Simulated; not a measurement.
# Os2Si2La, a composed functional: a self-consistent calculation at fixed positions

Program: an electronic-structure code (development build), plane waves with its own PAW datasets. The cell is a known structure type with other elements put in, at an estimated volume. It was generated, and needn't be a real material.

## Input

Lengths are in Å, energies in eV and positions fractional. Keys for the starting density, mixing and convergence are left out.

```yaml
crystal:
  lattice:
    - [0.0, 4.167484, 0.0]
    - [4.167484, 0.0, 0.0]
    - [2.083742, 2.083742, -4.927957]
  atoms:
    - { symbol: Os, position: [0.75, 0.25, 0.5] }
    - { symbol: Os, position: [0.25, 0.75, 0.5] }
    - { symbol: Si, position: [0.375, 0.375, 0.25] }
    - { symbol: Si, position: [0.625, 0.625, 0.75] }
    - { symbol: La, position: [0.0, 0.0, 0.0] }
kpoints:
  mp_grid: { grid: [5, 5, 4], shift: [0.5, 0.5, 0.0] }
magnetization:
  spin_polarized: false
scf:
  occupations: { method: gaussian, width: 0.0596 }
  lower_state_search: "off"
hamiltonian:
  pseudopotentials: { kind: paw }
  xc: { exchange: r2scan, correlation: pbe }
basis:
  ecutwfc: 500
```

## Result

- Free energy: -30336.7909 eV per cell, -6067.3582 eV per atom (its zero depends on the PAW datasets)
- Energy extrapolated to zero smearing: -30336.7882 eV per cell
- Valence electrons: 51
- k-points at the start of the run: 33
- Spin: not polarised

Electrons near each atom are the smooth valence density's integral over a sphere (radii in Å: Os 1.40, Si 1.40, La 1.40). The spheres may overlap, only waves up to 11 Å⁻¹ are summed, and the values aren't ionic charges.

| Atom | Electrons |
|---|---|
| Os 1 | 15.13 |
| Os 2 | 15.13 |
| Si 3 | 4.09 |
| Si 4 | 4.09 |
| La 5 | 8.29 |

Long-wave Fourier components of the smooth valence density, as its integral over the cell times exp(-iG·r), in electrons:

| h k l | d, Å | Re | Im |
|---|---|---|---|
| 0 0 1 | 4.928 | -18.5 | 0.00 |
| 0 1 0 | 3.838 | 3.08 | 0.00 |
| 0 1 1 | 3.838 | 3.08 | 0.00 |
| 1 0 0 | 3.838 | 3.08 | 0.00 |
| 1 0 1 | 3.838 | 3.08 | 0.00 |
| 1 1 1 | 2.947 | -12.0 | 0.00 |
| 1 -1 0 | 2.947 | -12.0 | 0.00 |
| 0 1 2 | 2.580 | 3.88 | 0.00 |
| 0 1 -1 | 2.580 | 3.88 | 0.00 |
| 1 0 2 | 2.580 | 3.88 | 0.00 |
| 1 0 -1 | 2.580 | 3.88 | 0.00 |
| 1 1 0 | 2.529 | 17.7 | 0.00 |
| 1 1 2 | 2.529 | 17.7 | 0.00 |
| 1 -1 1 | 2.529 | 17.7 | 0.00 |

This state isn't known to be the ground state.
